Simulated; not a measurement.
# NLi3, PBE: a self-consistent calculation at fixed positions

Program: an electronic-structure code (development build), plane waves with its own PAW datasets. The cell matches entry 1544905 of the Crystallography Open Database, at 1.047 times its volume per atom.

## Input

Lengths are in Å, energies in eV and positions fractional. Keys for the starting density, mixing and convergence are left out.

```yaml
crystal:
  lattice:
    - [1.877352, 3.251667, 0.0]
    - [-1.877352, 3.251667, 0.0]
    - [0.0, 0.0, 3.947617]
  atoms:
    - { symbol: "N", position: [0.0, 0.0, 0.0] }
    - { symbol: Li, position: [0.0, 0.0, 0.5] }
    - { symbol: Li, position: [0.33333, 0.33334, 0.0] }
    - { symbol: Li, position: [0.66667, 0.66666, 0.0] }
kpoints:
  mp_grid: { grid: [6, 6, 5], shift: [0.0, 0.0, 0.0] }
magnetization:
  spin_polarized: false
scf:
  occupations: { method: fermi_dirac }
  lower_state_search: "off"
hamiltonian:
  pseudopotentials: { kind: paw }
  xc: pbe
basis:
  ecutwfc: 420
```

## Result

- Free energy: -999.5334 eV per cell, -249.8834 eV per atom (its zero depends on the PAW datasets)
- Energy extrapolated to zero smearing: -999.5332 eV per cell
- Valence electrons: 14
- k-points at the start of the run: 21
- Spin: not polarised

Electrons near each atom are the smooth valence density's integral over a sphere (radii in Å: N 1.02, Li 1.40). The spheres may overlap, only waves up to 11 Å⁻¹ are summed, and the values aren't ionic charges.

| Atom | Electrons |
|---|---|
| N 1 | 4.70 |
| Li 2 | 3.20 |
| Li 3 | 3.13 |
| Li 4 | 3.13 |

Long-wave Fourier components of the smooth valence density, as its integral over the cell times exp(-iG·r), in electrons:

| h k l | d, Å | Re | Im |
|---|---|---|---|
| 0 0 1 | 3.948 | 6.54 | 0.00 |
| 0 1 0 | 3.252 | 3.84 | 0.00 |
| 1 0 0 | 3.252 | 3.84 | 0.00 |
| 1 1 0 | 3.252 | 3.84 | 0.00 |
| 0 1 1 | 2.510 | -0.54 | 0.00 |
| 0 1 -1 | 2.510 | -0.54 | 0.00 |
| 1 0 1 | 2.510 | -0.54 | 0.00 |
| 1 0 -1 | 2.510 | -0.54 | 0.00 |
| 1 1 1 | 2.510 | -0.54 | 0.00 |
| 1 1 -1 | 2.510 | -0.54 | 0.00 |
| 0 0 2 | 1.974 | 6.35 | 0.00 |
| 1 2 0 | 1.877 | 6.00 | 0.00 |
| 2 1 0 | 1.877 | 6.00 | 0.00 |
| 1 -1 0 | 1.877 | 6.00 | 0.00 |

This state isn't known to be the ground state.
